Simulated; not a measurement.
# Sb6Rh6Mn6, PBE: a self-consistent calculation at fixed positions

Program: an electronic-structure code (development build), plane waves with its own PAW datasets. The cell is a slab in vacuum. It was generated, and needn't be a real material.

## Input

Lengths are in Å, energies in eV and positions fractional. Keys for the starting density, mixing and convergence are left out.

```yaml
crystal:
  lattice:
    - [4.363769, 0.0, 0.0]
    - [2.146987, 3.756757, 0.0]
    - [0.0, 0.0, 33.718321]
  atoms:
    - { symbol: Sb, position: [0.283838, 0.28633, 0.092025] }
    - { symbol: Sb, position: [0.626299, 0.609149, 0.199624] }
    - { symbol: Sb, position: [0.966126, 0.948679, 0.305947] }
    - { symbol: Sb, position: [0.310077, 0.281835, 0.402914] }
    - { symbol: Sb, position: [0.657609, 0.59078, 0.512472] }
    - { symbol: Sb, position: [0.987351, 0.92655, 0.615386] }
    - { symbol: Rh, position: [0.316588, 0.30396, 0.011391] }
    - { symbol: Rh, position: [0.641231, 0.612298, 0.116256] }
    - { symbol: Rh, position: [0.985216, 0.91571, 0.228102] }
    - { symbol: Rh, position: [0.314317, 0.262405, 0.328013] }
    - { symbol: Rh, position: [0.646463, 0.581937, 0.433105] }
    - { symbol: Rh, position: [0.012407, 0.90539, 0.537284] }
    - { symbol: Mn, position: [0.632787, 0.622628, 0.038879] }
    - { symbol: Mn, position: [0.959844, 0.97636, 0.146299] }
    - { symbol: Mn, position: [0.282582, 0.281475, 0.248828] }
    - { symbol: Mn, position: [0.650213, 0.596682, 0.351596] }
    - { symbol: Mn, position: [0.976813, 0.927191, 0.455314] }
    - { symbol: Mn, position: [0.314583, 0.27518, 0.564339] }
kpoints:
  mp_grid: { grid: [5, 5, 1], shift: [0.0, 0.0, 0.0] }
magnetization:
  spin_polarized: false
scf:
  occupations: { method: fermi_dirac }
  lower_state_search: "off"
hamiltonian:
  pseudopotentials: { kind: paw }
  xc: pbe
basis:
  ecutwfc: 420
```

## Result

- Free energy: -100708.4565 eV per cell, -5594.9143 eV per atom (its zero depends on the PAW datasets)
- Energy extrapolated to zero smearing: -100707.6955 eV per cell
- Valence electrons: 282
- k-points at the start of the run: 13
- Spin: not polarised

Electrons near each atom are the smooth valence density's integral over a sphere (radii in Å: Sb 1.40, Rh 1.40, Mn 1.40). The spheres may overlap, only waves up to 11 Å⁻¹ are summed, and the values aren't ionic charges.

| Atom | Electrons |
|---|---|
| Sb 1 | 13.17 |
| Sb 2 | 13.15 |
| Sb 3 | 13.27 |
| Sb 4 | 13.22 |
| Sb 5 | 13.19 |
| Sb 6 | 12.94 |
| Rh 7 | 15.93 |
| Rh 8 | 16.39 |
| Rh 9 | 16.44 |
| Rh 10 | 16.56 |
| Rh 11 | 16.38 |
| Rh 12 | 16.43 |
| Mn 13 | 14.12 |
| Mn 14 | 14.18 |
| Mn 15 | 14.32 |
| Mn 16 | 14.33 |
| Mn 17 | 14.23 |
| Mn 18 | 14.17 |

Long-wave Fourier components of the smooth valence density, as its integral over the cell times exp(-iG·r), in electrons:

| h k l | d, Å | Re | Im |
|---|---|---|---|
| 0 0 1 | 33.718 | -47.7 | -122 |
| 0 0 2 | 16.859 | 36.0 | -30.6 |
| 0 0 3 | 11.239 | -9.00 | -5.40 |
| 0 0 4 | 8.430 | 4.78 | -34.1 |
| 0 0 5 | 6.744 | 10.9 | -0.45 |
| 0 0 6 | 5.620 | -5.69 | -11.9 |
| 0 0 7 | 4.817 | 13.3 | -2.12 |
| 0 0 8 | 4.215 | 1.29 | 6.15 |
| 1 0 0 | 3.789 | 2.22 | -3.22 |
| 1 0 1 | 3.765 | -19.2 | 4.30 |
| 1 0 -1 | 3.765 | -25.2 | -8.90 |
| 1 1 0 | 3.758 | 2.75 | 1.63 |
| 0 1 0 | 3.757 | -6.48 | 1.89 |
| 0 0 9 | 3.747 | 59.9 | -1.36 |

This state isn't known to be the ground state.
